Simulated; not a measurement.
# Li2S2O6F2, a composed functional: a self-consistent calculation at fixed positions

Program: an electronic-structure code (development build), plane waves with its own PAW datasets. The cell is strained, with displaced atoms. It was generated, and needn't be a real material.

## Input

Lengths are in Å, energies in eV and positions fractional. Keys for the starting density, mixing and convergence are left out.

```yaml
crystal:
  lattice:
    - [4.359546, 4.013063, -0.139502]
    - [4.198222, -3.832261, 0.079964]
    - [0.034719, 0.14343, -4.900376]
  atoms:
    - { symbol: Li, position: [0.210254, 0.808325, 0.95806] }
    - { symbol: Li, position: [0.822376, 0.190807, 0.978507] }
    - { symbol: S, position: [0.290291, 0.284545, 0.727993] }
    - { symbol: S, position: [0.70194, 0.726462, 0.29523] }
    - { symbol: O, position: [0.50843, 0.209714, 0.786563] }
    - { symbol: O, position: [0.775025, 0.463955, 0.241905] }
    - { symbol: O, position: [0.467884, 0.772184, 0.235349] }
    - { symbol: O, position: [0.211791, 0.547257, 0.787595] }
    - { symbol: F, position: [0.280901, 0.260399, 0.418613] }
    - { symbol: F, position: [0.732924, 0.750919, 0.606345] }
    - { symbol: O, position: [0.147847, 0.108481, 0.808471] }
    - { symbol: O, position: [0.868442, 0.862323, 0.158034] }
kpoints:
  mp_grid: { grid: [3, 3, 4], shift: [0.0, 0.0, 0.0] }
magnetization:
  spin_polarized: false
scf:
  occupations: { method: fermi_dirac }
  lower_state_search: "off"
hamiltonian:
  pseudopotentials: { kind: paw }
  xc: { exchange: { rpbe: 0.82, pbe: 0.18 }, correlation: vwn5 }
basis:
  ecutwfc: 420
```

## Result

- Free energy: -7358.5897 eV per cell, -613.2158 eV per atom (its zero depends on the PAW datasets)
- Energy extrapolated to zero smearing: -7358.5897 eV per cell
- Valence electrons: 68
- k-points at the start of the run: 19
- Spin: not polarised

Electrons near each atom are the smooth valence density's integral over a sphere (radii in Å: Li 1.40, S 1.32, O 0.95, F 0.96). The spheres may overlap, only waves up to 11 Å⁻¹ are summed, and the values aren't ionic charges.

| Atom | Electrons |
|---|---|
| Li 1 | 3.86 |
| Li 2 | 2.95 |
| S 3 | 10.60 |
| S 4 | 9.92 |
| O 5 | 6.11 |
| O 6 | 5.89 |
| O 7 | 5.98 |
| O 8 | 5.89 |
| F 9 | 6.89 |
| F 10 | 6.84 |
| O 11 | 6.09 |
| O 12 | 5.98 |

Long-wave Fourier components of the smooth valence density, as its integral over the cell times exp(-iG·r), in electrons:

| h k l | d, Å | Re | Im |
|---|---|---|---|
| 1 0 0 | 5.897 | -4.44 | -1.25 |
| 0 1 0 | 5.660 | -1.02 | 1.31 |
| 0 0 1 | 4.894 | 0.57 | 2.01 |
| 1 1 0 | 4.276 | -14.9 | 0.45 |
| 1 -1 0 | 3.915 | 17.4 | -1.35 |
| 1 0 1 | 3.865 | 20.1 | 0.48 |
| 0 1 -1 | 3.764 | -8.26 | -1.36 |
| 1 0 -1 | 3.675 | -9.88 | -1.23 |
| 0 1 1 | 3.643 | 16.1 | 2.64 |
| 1 1 1 | 3.240 | 1.92 | 0.25 |
| 1 1 -1 | 3.201 | 24.2 | 2.39 |
| 1 -1 1 | 3.146 | -8.49 | 0.17 |
| 1 -1 -1 | 2.976 | -10.6 | -0.20 |
| 2 0 0 | 2.949 | -17.8 | 2.03 |

This state isn't known to be the ground state.
